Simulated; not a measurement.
# B3LiCa4N6, r2SCAN: a self-consistent calculation at fixed positions

Program: an electronic-structure code (development build), plane waves with its own PAW datasets. The cell is strained, with displaced atoms. It was generated, and needn't be a real material.

## Input

Lengths are in Å, energies in eV and positions fractional. Keys for the starting density, mixing and convergence are left out.

```yaml
crystal:
  lattice:
    - [-3.675331, 3.467333, 3.671518]
    - [3.49748, -3.462491, 3.488826]
    - [3.595818, 3.382978, -3.666676]
  atoms:
    - { symbol: B, position: [0.995622, 0.505971, 0.495129] }
    - { symbol: B, position: [0.494752, 0.976283, 0.489618] }
    - { symbol: B, position: [0.519835, 0.528648, 0.043301] }
    - { symbol: Li, position: [0.019399, 0.001259, 0.998391] }
    - { symbol: Ca, position: [0.498074, 0.501035, 0.498017] }
    - { symbol: Ca, position: [0.516004, 0.022201, 0.992747] }
    - { symbol: Ca, position: [0.017301, 0.024165, 0.491848] }
    - { symbol: Ca, position: [0.992122, 0.512604, 0.021308] }
    - { symbol: "N", position: [0.008083, 0.337054, 0.30149] }
    - { symbol: "N", position: [0.312705, 0.98142, 0.306322] }
    - { symbol: "N", position: [0.02682, 0.698901, 0.716031] }
    - { symbol: "N", position: [0.682699, 0.024724, 0.690498] }
    - { symbol: "N", position: [0.289228, 0.305051, 0.96243] }
    - { symbol: "N", position: [0.691827, 0.684681, 0.000695] }
kpoints:
  mp_grid: { grid: [4, 4, 4], shift: [0.0, 0.5, 0.0] }
magnetization:
  spin_polarized: false
scf:
  occupations: { method: fermi_dirac }
  lower_state_search: "off"
hamiltonian:
  pseudopotentials: { kind: paw }
  xc: r2scan
basis:
  ecutwfc: 500
```

## Result

- Free energy: -10286.7603 eV per cell, -734.7686 eV per atom (its zero depends on the PAW datasets)
- Energy extrapolated to zero smearing: -10286.7603 eV per cell
- Valence electrons: 82
- k-points at the start of the run: 32
- Spin: not polarised

Electrons near each atom are the smooth valence density's integral over a sphere (radii in Å: B 1.15, Li 1.40, Ca 1.40, N 1.02). The spheres may overlap, only waves up to 11 Å⁻¹ are summed, and the values aren't ionic charges.

| Atom | Electrons |
|---|---|
| B 1 | 4.36 |
| B 2 | 5.38 |
| B 3 | 4.26 |
| Li 4 | 3.20 |
| Ca 5 | 8.48 |
| Ca 6 | 8.53 |
| Ca 7 | 8.55 |
| Ca 8 | 8.68 |
| N 9 | 5.18 |
| N 10 | 5.26 |
| N 11 | 5.08 |
| N 12 | 5.35 |
| N 13 | 5.09 |
| N 14 | 5.13 |

Long-wave Fourier components of the smooth valence density, as the integral over the cell of the density times exp(-iG·r), in electrons:

| h k l | d, Å | Re | Im |
|---|---|---|---|
| 1 0 -1 | 5.164 | 2.92 | 3.52 |
| 1 -1 0 | 4.981 | 0.32 | -0.80 |
| 1 0 0 | 4.949 | 3.05 | -1.06 |
| 0 1 -1 | 4.946 | 0.54 | -1.01 |
| 0 1 0 | 4.913 | 2.12 | -0.65 |
| 0 0 1 | 4.869 | 3.58 | -0.73 |
| 1 1 -1 | 3.577 | -7.84 | 1.63 |
| 1 -1 -1 | 3.543 | -8.49 | -2.43 |
| 1 -1 1 | 3.425 | -8.08 | -1.26 |
| 2 0 -1 | 2.955 | -10.6 | 1.28 |
| 2 -1 -1 | 2.953 | -10.5 | -1.85 |
| 1 1 -2 | 2.930 | -7.84 | -0.82 |
| 1 0 -2 | 2.905 | -11.2 | 1.66 |
| 2 -1 0 | 2.877 | -8.54 | -2.31 |

This state isn't known to be the ground state.
